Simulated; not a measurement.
# AlAs, r2SCAN: a self-consistent calculation at fixed positions

Program: an electronic-structure code (development build), plane waves with its own PAW datasets. The cell is a known structure type with other elements put in, then strained and with its atoms displaced. It was generated, and needn't be a real material.

## Input

Lengths are in Å, energies in eV and positions fractional. Keys for the starting density, mixing and convergence are left out.

```yaml
crystal:
  lattice:
    - [-0.026959, 2.447686, 2.558537]
    - [2.418788, 0.008363, 2.523216]
    - [2.454934, 2.44851, -0.027783]
  atoms:
    - { symbol: Al, position: [0.939131, 0.066625, 0.98936] }
    - { symbol: As, position: [0.466808, 0.535835, 0.495545] }
kpoints:
  mp_grid: { grid: [6, 6, 6], shift: [0.5, 0.5, 0.5] }
magnetization:
  spin_polarized: false
scf:
  occupations: { method: gaussian, width: 0.0742 }
  lower_state_search: "off"
hamiltonian:
  pseudopotentials: { kind: paw }
  xc: r2scan
basis:
  ecutwfc: 500
```

## Result

- Free energy: -5405.0930 eV per cell, -2702.5465 eV per atom (its zero depends on the PAW datasets)
- Energy extrapolated to zero smearing: -5405.0923 eV per cell
- Valence electrons: 18
- k-points at the start of the run: 108
- Spin: not polarised

Electrons near each atom are the smooth valence density's integral over a sphere (radii in Å: Al 1.40, As 1.40). The spheres may overlap, only waves up to 11 Å⁻¹ are summed, and the values aren't ionic charges.

| Atom | Electrons |
|---|---|
| Al 1 | 2.45 |
| As 2 | 14.65 |

Long-wave Fourier components of the smooth valence density, as the integral over the cell of the density times exp(-iG·r), in electrons:

| h k l | d, Å | Re | Im |
|---|---|---|---|
| 0 0 1 | 2.890 | -9.52 | -0.24 |
| 1 0 0 | 2.888 | -9.34 | -1.88 |
| 1 1 1 | 2.848 | -9.43 | -0.10 |
| 0 1 0 | 2.835 | -9.22 | 2.01 |
| 1 1 0 | 2.554 | 9.18 | -0.16 |
| 0 1 1 | 2.450 | 8.59 | -1.74 |
| 1 0 1 | 2.444 | 8.48 | 2.07 |
| 1 0 -1 | 1.791 | 6.03 | 1.08 |
| 2 1 1 | 1.768 | 5.88 | 1.29 |
| 0 1 -1 | 1.763 | 5.83 | -1.47 |
| 1 2 1 | 1.746 | 5.81 | -1.24 |
| 1 1 2 | 1.734 | 5.83 | 0.22 |
| 1 -1 0 | 1.727 | 5.31 | 2.39 |
| 2 1 0 | 1.540 | -5.25 | -1.01 |

This state isn't known to be the ground state.
